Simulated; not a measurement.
# Sb2Te4Sn, a composed functional: a self-consistent calculation at fixed positions

Program: an electronic-structure code (development build), plane waves with its own PAW datasets. The cell is a slab in vacuum. It was generated, and needn't be a real material.

## Input

Lengths are in Å, energies in eV and positions fractional. Keys for the starting density, mixing and convergence are left out.

```yaml
crystal:
  lattice:
    - [13.946888, 0.0, 0.0]
    - [0.605279, 4.299665, 0.0]
    - [0.0, 0.0, 20.2442419]
  atoms:
    - { symbol: Sb, position: [0.311259, 0.787555, 0.49099841] }
    - { symbol: Sb, position: [0.71624, 0.533082, 0.44875508] }
    - { symbol: Te, position: [0.450915, 0.165056, 0.53077202] }
    - { symbol: Te, position: [0.588435, 0.546032, 0.58012752] }
    - { symbol: Sn, position: [0.035334, 0.468109, 0.55109848] }
    - { symbol: Te, position: [0.884652, 0.981624, 0.51287236] }
    - { symbol: Te, position: [0.133508, 0.403967, 0.41987248] }
kpoints:
  mp_grid: { grid: [2, 4, 1], shift: [0.5, 0.5, 0.0] }
magnetization:
  spin_polarized: false
scf:
  occupations: { method: fermi_dirac }
  lower_state_search: "off"
hamiltonian:
  pseudopotentials: { kind: paw }
  xc: { exchange: rpw86, correlation: pbe }
efield:
  axis: 3
  dipole_correction: true
basis:
  ecutwfc: 420
```

## Result

- Free energy: -47266.5856 eV per cell, -6752.3694 eV per atom (its zero depends on the PAW datasets)
- Energy extrapolated to zero smearing: -47266.4487 eV per cell
- Valence electrons: 108
- k-points at the start of the run: 4
- Spin: not polarised

Electrons near each atom are the smooth valence density's integral over a sphere (radii in Å: Sb 1.40, Te 1.40, Sn 1.40). The spheres may overlap, only waves up to 11 Å⁻¹ are summed, and the values aren't ionic charges.

| Atom | Electrons |
|---|---|
| Sb 1 | 12.86 |
| Sb 2 | 12.76 |
| Te 3 | 13.99 |
| Te 4 | 13.93 |
| Sn 5 | 12.03 |
| Te 6 | 13.96 |
| Te 7 | 13.91 |

Long-wave Fourier components of the smooth valence density, as its integral over the cell times exp(-iG·r), in electrons:

| h k l | d, Å | Re | Im |
|---|---|---|---|
| 0 0 1 | 20.244 | -101 | 3.13 |
| 1 0 0 | 13.811 | -1.22 | -0.05 |
| 1 0 1 | 11.409 | -3.65 | -7.63 |
| 1 0 -1 | 11.409 | 5.93 | 7.86 |
| 0 0 2 | 10.122 | 80.9 | -5.90 |
| 1 0 2 | 8.164 | 6.54 | 12.2 |
| 1 0 -2 | 8.164 | -8.42 | -12.9 |
| 2 0 0 | 6.905 | 7.56 | -5.98 |
| 0 0 3 | 6.748 | -54.6 | 8.06 |
| 2 0 1 | 6.536 | -9.67 | 16.0 |
| 2 0 -1 | 6.536 | -3.79 | -11.4 |
| 1 0 3 | 6.063 | -6.24 | -12.1 |
| 1 0 -3 | 6.063 | 7.71 | 13.8 |
| 2 0 2 | 5.704 | 9.92 | -17.3 |

This state isn't known to be the ground state.
